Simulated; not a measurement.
# O6Ba2SbBi, a composed functional: a self-consistent calculation at fixed positions

Program: an electronic-structure code (development build), plane waves with its own PAW datasets. The cell matches entry 1526056 of the Crystallography Open Database, at 0.982 times its volume per atom.

## Input

Lengths are in Å, energies in eV and positions fractional. Keys for the starting density, mixing and convergence are left out.

```yaml
crystal:
  lattice:
    - [6.00568046, 0.0, 0.0]
    - [2.9866691, 5.21037307, 0.0]
    - [2.9866691, 1.73054919, 4.91459152]
  atoms:
    - { symbol: O, position: [0.2319, 0.2984, 0.7271] }
    - { symbol: O, position: [0.7271, 0.2319, 0.2984] }
    - { symbol: O, position: [0.2984, 0.7271, 0.2319] }
    - { symbol: O, position: [0.7681, 0.7016, 0.2729] }
    - { symbol: O, position: [0.2729, 0.7681, 0.7016] }
    - { symbol: O, position: [0.7016, 0.2729, 0.7681] }
    - { symbol: Ba, position: [0.2566, 0.2566, 0.2566] }
    - { symbol: Ba, position: [0.7434, 0.7434, 0.7434] }
    - { symbol: Sb, position: [0.5, 0.5, 0.5] }
    - { symbol: Bi, position: [0.0, 0.0, 0.0] }
kpoints:
  mp_grid: { grid: [4, 4, 4], shift: [0.5, 0.5, 0.5] }
magnetization:
  spin_polarized: false
scf:
  occupations: { method: fermi_dirac, width: 0.0906 }
  lower_state_search: "off"
hamiltonian:
  pseudopotentials: { kind: paw }
  xc: { exchange: { slater: 0.73, b88: 0.27 }, correlation: lyp }
basis:
  ecutwfc: 420
```

## Result

- Free energy: -33318.9247 eV per cell, -3331.8925 eV per atom (its zero depends on the PAW datasets)
- Energy extrapolated to zero smearing: -33318.9247 eV per cell
- Valence electrons: 86
- k-points at the start of the run: 12
- Spin: not polarised

Electrons near each atom are the smooth valence density's integral over a sphere (radii in Å: O 0.95, Ba 1.40, Sb 1.40, Bi 1.40). The spheres may overlap, only waves up to 11 Å⁻¹ are summed, and the values aren't ionic charges.

| Atom | Electrons |
|---|---|
| O 1 | 5.67 |
| O 2 | 5.67 |
| O 3 | 5.67 |
| O 4 | 5.67 |
| O 5 | 5.67 |
| O 6 | 5.67 |
| Ba 7 | 7.35 |
| Ba 8 | 7.35 |
| Sb 9 | 13.88 |
| Bi 10 | 12.84 |

Long-wave Fourier components of the smooth valence density, as its integral over the cell times exp(-iG·r), in electrons:

| h k l | d, Å | Re | Im |
|---|---|---|---|
| 0 1 0 | 4.915 | -4.57 | 0.00 |
| 1 0 0 | 4.915 | -4.57 | 0.00 |
| 0 0 1 | 4.915 | -4.57 | 0.00 |
| 1 1 1 | 4.897 | -0.35 | 0.00 |
| 0 1 1 | 4.252 | 20.5 | 0.00 |
| 1 0 1 | 4.252 | 20.5 | 0.00 |
| 1 1 0 | 4.252 | 20.5 | 0.00 |
| 1 -1 0 | 3.011 | 14.5 | 0.00 |
| 0 1 -1 | 3.011 | 14.5 | 0.00 |
| 1 0 -1 | 3.011 | 14.5 | 0.00 |
| 1 2 1 | 3.003 | 14.8 | 0.00 |
| 1 1 2 | 3.003 | 14.8 | 0.00 |
| 2 1 1 | 3.003 | 14.8 | 0.00 |
| 1 -1 1 | 2.567 | -0.73 | 0.00 |

This state isn't known to be the ground state.
